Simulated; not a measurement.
# LuOs2, a composed functional: a self-consistent calculation at fixed positions

Program: an electronic-structure code (development build), plane waves with its own PAW datasets. The cell is a known structure type with other elements put in, at an estimated volume. It was generated, and needn't be a real material.

## Input

Lengths are in Å, energies in eV and positions fractional. Keys for the starting density, mixing and convergence are left out.

```yaml
crystal:
  lattice:
    - [2.003458, 3.47009, 0.0]
    - [-2.003458, 3.47009, 0.0]
    - [0.0, 0.0, 3.896764]
  atoms:
    - { symbol: Lu, position: [0.0, 0.0, 0.0] }
    - { symbol: Os, position: [0.3333, 0.3334, 0.5] }
    - { symbol: Os, position: [0.6666, 0.6667, 0.5] }
kpoints:
  mp_grid: { grid: [5, 5, 5], shift: [0.0, 0.0, 0.5] }
magnetization:
  spin_polarized: false
scf:
  occupations: { method: fermi_dirac }
  lower_state_search: "off"
hamiltonian:
  pseudopotentials: { kind: paw }
  xc:
    exchange: { pbe: { weight: 1.0, kappa: 1.205, mu: 0.1988 } }
    correlation: { pbe: { weight: 1.0, beta: 0.0721 } }
basis:
  ecutwfc: 420
```

## Result

- Free energy: -37421.7570 eV per cell, -12473.9190 eV per atom (its zero depends on the PAW datasets)
- Energy extrapolated to zero smearing: -37421.7178 eV per cell
- Valence electrons: 57
- k-points at the start of the run: 27
- Spin: not polarised

Electrons near each atom are the smooth valence density's integral over a sphere (radii in Å: Lu 1.40, Os 1.40). The spheres may overlap, only waves up to 11 Å⁻¹ are summed, and the values aren't ionic charges.

| Atom | Electrons |
|---|---|
| Lu 1 | 23.00 |
| Os 2 | 15.54 |
| Os 3 | 15.54 |

Long-wave Fourier components of the smooth valence density, as the integral over the cell of the density times exp(-iG·r), in electrons:

| h k l | d, Å | Re | Im |
|---|---|---|---|
| 0 0 1 | 3.897 | -3.01 | 0.00 |
| 0 1 0 | 3.470 | 8.21 | 0.00 |
| 1 0 0 | 3.470 | 8.21 | 0.00 |
| 1 1 0 | 3.470 | 8.21 | 0.00 |
| 0 1 1 | 2.591 | 23.2 | 0.00 |
| 0 1 -1 | 2.591 | 23.2 | 0.00 |
| 1 0 1 | 2.591 | 23.2 | 0.00 |
| 1 0 -1 | 2.591 | 23.2 | 0.00 |
| 1 1 1 | 2.591 | 23.2 | 0.00 |
| 1 1 -1 | 2.591 | 23.2 | 0.00 |
| 1 -1 0 | 2.003 | 22.8 | 0.01 |
| 1 2 0 | 2.003 | 22.8 | 0.00 |
| 2 1 0 | 2.003 | 22.8 | 0.00 |
| 0 0 2 | 1.948 | 21.9 | 0.00 |

This state isn't known to be the ground state.
